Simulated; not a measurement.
# Ba2Ti2O6, PBE +U: a self-consistent calculation at fixed positions

Program: an electronic-structure code (development build), plane waves with its own PAW datasets. The cell matches entry 9016084 of the Crystallography Open Database, at 1.004 times its volume per atom.

## Input

Lengths are in Å, energies in eV and positions fractional. Keys for the starting density, mixing and convergence are left out.

```yaml
crystal:
  lattice:
    - [-3.98875851, 0.0, 0.0]
    - [0.0, -2.8403673, 2.84912753]
    - [0.0, 5.68073459, 5.69825505]
  atoms:
    - { symbol: Ba, position: [0.0, 0.0, 0.0] }
    - { symbol: Ba, position: [0.0, 0.0, 0.5] }
    - { symbol: Ti, position: [0.5, 0.5079, 0.25395], spin: 1.0 }
    - { symbol: Ti, position: [0.5, 0.5079, 0.75395], spin: 1.0 }
    - { symbol: O, position: [0.0, 0.4921, 0.24605] }
    - { symbol: O, position: [0.0, 0.4921, 0.74605] }
    - { symbol: O, position: [0.5, 0.99371, 0.251255] }
    - { symbol: O, position: [0.5, 0.99371, 0.751255] }
    - { symbol: O, position: [0.5, 0.50251, 0.496855] }
    - { symbol: O, position: [0.5, 0.50251, 0.996855] }
kpoints:
  mp_grid: { grid: [5, 5, 3], shift: [0.0, 0.5, 0.5] }
magnetization:
  spin_polarized: true
scf:
  occupations: { method: gaussian, width: 0.0125 }
hamiltonian:
  pseudopotentials: { kind: paw }
  xc: pbe
  hubbard:
    projectors: all-electron-ortho-atomic
    sites: [{ species: Ti, l: d, u_eff: 2.4 }]
total_charge: -1
basis:
  ecutwfc: 420
```

## Result

- Free energy: -20301.9707 eV per cell, -2030.1971 eV per atom (its zero depends on the PAW datasets)
- Energy extrapolated to zero smearing: -20301.9706 eV per cell
- Valence electrons: 81
- k-points at the start of the run: 38 (the crystal's symmetry wasn't imposed)
- Spin: collinear
- Total spin moment of the cell: about 1.0 μB

Electrons near each atom are the smooth valence density's integral over a sphere (radii in Å: Ba 1.40, Ti 1.40, O 0.95). The spheres may overlap, only waves up to 11 Å⁻¹ are summed, and the values aren't ionic charges. The spin moments are the program's own, from other spheres that don't overlap.

| Atom | Electrons | Spin moment, μB |
|---|---|---|
| Ba 1 | 7.50 | 0.01 |
| Ba 2 | 7.50 | 0.01 |
| Ti 3 | 11.80 | 0.38 |
| Ti 4 | 11.80 | 0.36 |
| O 5 | 5.75 | -0.03 |
| O 6 | 5.75 | -0.02 |
| O 7 | 5.75 | -0.03 |
| O 8 | 5.75 | -0.03 |
| O 9 | 5.75 | -0.03 |
| O 10 | 5.75 | -0.03 |

Long-wave Fourier components of the smooth valence density, as its integral over the cell times exp(-iG·r), in electrons:

| h k l | d, Å | Re | Im |
|---|---|---|---|
| 0 1 0 | 4.023 | -17.2 | 0.93 |
| 0 0 2 | 4.023 | -17.2 | 0.94 |
| 1 0 0 | 3.989 | -17.2 | 0.00 |
| 0 1 1 | 3.603 | 0.00 | 0.02 |
| 0 1 2 | 2.849 | 11.2 | -0.95 |
| 0 1 -2 | 2.840 | 11.2 | 0.00 |
| 1 1 0 | 2.833 | 11.1 | -1.62 |
| 1 -1 0 | 2.833 | 11.1 | 1.62 |
| 1 0 2 | 2.833 | 11.1 | -1.62 |
| 1 0 -2 | 2.833 | 11.1 | 1.62 |
| 1 1 2 | 2.318 | 14.2 | 2.24 |
| 1 -1 -2 | 2.318 | 14.2 | -2.24 |
| 1 1 -2 | 2.314 | 14.1 | 0.00 |
| 1 -1 2 | 2.314 | 14.1 | 0.00 |

This state isn't known to be the ground state.
